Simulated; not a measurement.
# Al6H24Na6, PBE: a self-consistent calculation at fixed positions

Program: an electronic-structure code (development build), plane waves with its own PAW datasets. The cell is a slab in vacuum. It was generated, and needn't be a real material.

## Input

Lengths are in Å, energies in eV and positions fractional. Keys for the starting density, mixing and convergence are left out.

```yaml
crystal:
  lattice:
    - [4.939203, 0.0, 0.0]
    - [0.068764, -4.923666, 0.0]
    - [0.0, 0.0, 33.26934207]
  atoms:
    - { symbol: Al, position: [0.753805, 0.191568, 0.33701786] }
    - { symbol: Al, position: [0.248767, 0.658214, 0.50820473] }
    - { symbol: Al, position: [0.735537, 0.158187, 0.68593015] }
    - { symbol: Al, position: [0.797831, 0.676143, 0.25651694] }
    - { symbol: Al, position: [0.263994, 0.170269, 0.4264045] }
    - { symbol: Al, position: [0.754469, 0.628789, 0.59517637] }
    - { symbol: H, position: [0.026825, 0.845132, 0.27690174] }
    - { symbol: H, position: [0.474551, 0.316101, 0.4494292] }
    - { symbol: H, position: [0.95292, 0.787402, 0.62563189] }
    - { symbol: H, position: [0.641079, 0.440647, 0.3639132] }
    - { symbol: H, position: [0.0878, 0.881226, 0.53794423] }
    - { symbol: H, position: [0.621305, 0.367374, 0.70974978] }
    - { symbol: H, position: [0.571369, 0.573263, 0.27970092] }
    - { symbol: H, position: [0.024862, 0.0336, 0.45202118] }
    - { symbol: H, position: [0.498333, 0.498047, 0.62092578] }
    - { symbol: H, position: [0.913621, 0.936541, 0.36511443] }
    - { symbol: H, position: [0.369887, 0.426583, 0.53647753] }
    - { symbol: H, position: [0.856045, 0.865264, 0.70839885] }
    - { symbol: H, position: [0.561717, 0.064576, 0.30907541] }
    - { symbol: H, position: [0.016883, 0.525538, 0.48291398] }
    - { symbol: H, position: [0.492908, 0.980285, 0.65760278] }
    - { symbol: H, position: [0.406662, 0.963799, 0.39763616] }
    - { symbol: H, position: [0.862058, 0.436329, 0.57147989] }
    - { symbol: H, position: [0.371035, 0.880948, 0.74183865] }
    - { symbol: H, position: [0.009338, 0.367122, 0.31242396] }
    - { symbol: H, position: [0.499138, 0.826695, 0.48607597] }
    - { symbol: H, position: [0.950146, 0.301406, 0.65947947] }
    - { symbol: H, position: [0.102068, 0.436318, 0.39863165] }
    - { symbol: H, position: [0.613465, 0.867763, 0.57309333] }
    - { symbol: H, position: [0.110468, 0.364314, 0.74450953] }
    - { symbol: Na, position: [0.280077, 0.673541, 0.33947194] }
    - { symbol: Na, position: [0.738062, 0.180979, 0.511745] }
    - { symbol: Na, position: [0.160215, 0.646531, 0.68136857] }
    - { symbol: Na, position: [0.262289, 0.206211, 0.25549048] }
    - { symbol: Na, position: [0.759444, 0.689028, 0.42264079] }
    - { symbol: Na, position: [0.248439, 0.130962, 0.59691222] }
kpoints:
  mp_grid: { grid: [4, 4, 1], shift: [0.0, 0.5, 0.0] }
magnetization:
  spin_polarized: false
scf:
  occupations: { method: fermi_dirac, width: 0.0173 }
  lower_state_search: "off"
hamiltonian:
  pseudopotentials: { kind: paw }
  xc: pbe
efield:
  axis: 3
  dipole_correction: true
basis:
  ecutwfc: 420
```

## Result

- Free energy: -12518.6303 eV per cell, -347.7397 eV per atom (its zero depends on the PAW datasets)
- Energy extrapolated to zero smearing: -12518.6260 eV per cell
- Valence electrons: 96
- k-points at the start of the run: 8
- Spin: not polarised

Electrons near each atom are the smooth valence density's integral over a sphere (radii in Å: Al 1.40, H 0.66, Na 1.40). The spheres may overlap, only waves up to 11 Å⁻¹ are summed, and the values aren't ionic charges.

| Atom | Electrons |
|---|---|
| Al 1 | 2.47 |
| Al 2 | 2.51 |
| Al 3 | 2.60 |
| Al 4 | 2.26 |
| Al 5 | 2.59 |
| Al 6 | 2.85 |
| H 7 | 0.72 |
| H 8 | 0.75 |
| H 9 | 0.70 |
| H 10 | 0.71 |
| H 11 | 0.69 |
| H 12 | 0.75 |
| H 13 | 0.76 |
| H 14 | 0.70 |
| H 15 | 0.68 |
| H 16 | 0.66 |
| H 17 | 0.71 |
| H 18 | 0.65 |
| H 19 | 0.75 |
| H 20 | 0.72 |
| H 21 | 0.65 |
| H 22 | 0.73 |
| H 23 | 0.82 |
| H 24 | 0.42 |
| H 25 | 0.67 |
| H 26 | 0.69 |
| H 27 | 0.73 |
| H 28 | 0.66 |
| H 29 | 0.73 |
| H 30 | 0.43 |
| Na 31 | 8.23 |
| Na 32 | 8.20 |
| Na 33 | 8.28 |
| Na 34 | 8.18 |
| Na 35 | 8.22 |
| Na 36 | 8.19 |

Long-wave Fourier components of the smooth valence density, as the integral over the cell of the density times exp(-iG·r), in electrons:

| h k l | d, Å | Re | Im |
|---|---|---|---|
| 0 0 1 | 33.269 | -58.6 | -7.99 |
| 0 0 2 | 16.635 | -3.04 | -0.37 |
| 0 0 3 | 11.090 | 18.6 | 7.81 |
| 0 0 4 | 8.317 | 1.83 | 0.63 |
| 0 0 5 | 6.654 | -8.83 | -7.27 |
| 0 0 6 | 5.545 | -1.71 | -1.83 |
| 1 0 0 | 4.939 | 2.70 | -9.67 |
| 0 1 0 | 4.924 | -1.62 | 0.43 |
| 1 0 1 | 4.885 | -1.78 | 2.99 |
| 1 0 -1 | 4.885 | 0.14 | -5.57 |
| 0 1 1 | 4.871 | -0.57 | 0.49 |
| 0 1 -1 | 4.871 | 0.01 | -2.31 |
| 0 0 7 | 4.753 | 4.58 | 8.63 |
| 1 0 2 | 4.734 | -8.83 | 13.9 |

This state isn't known to be the ground state.
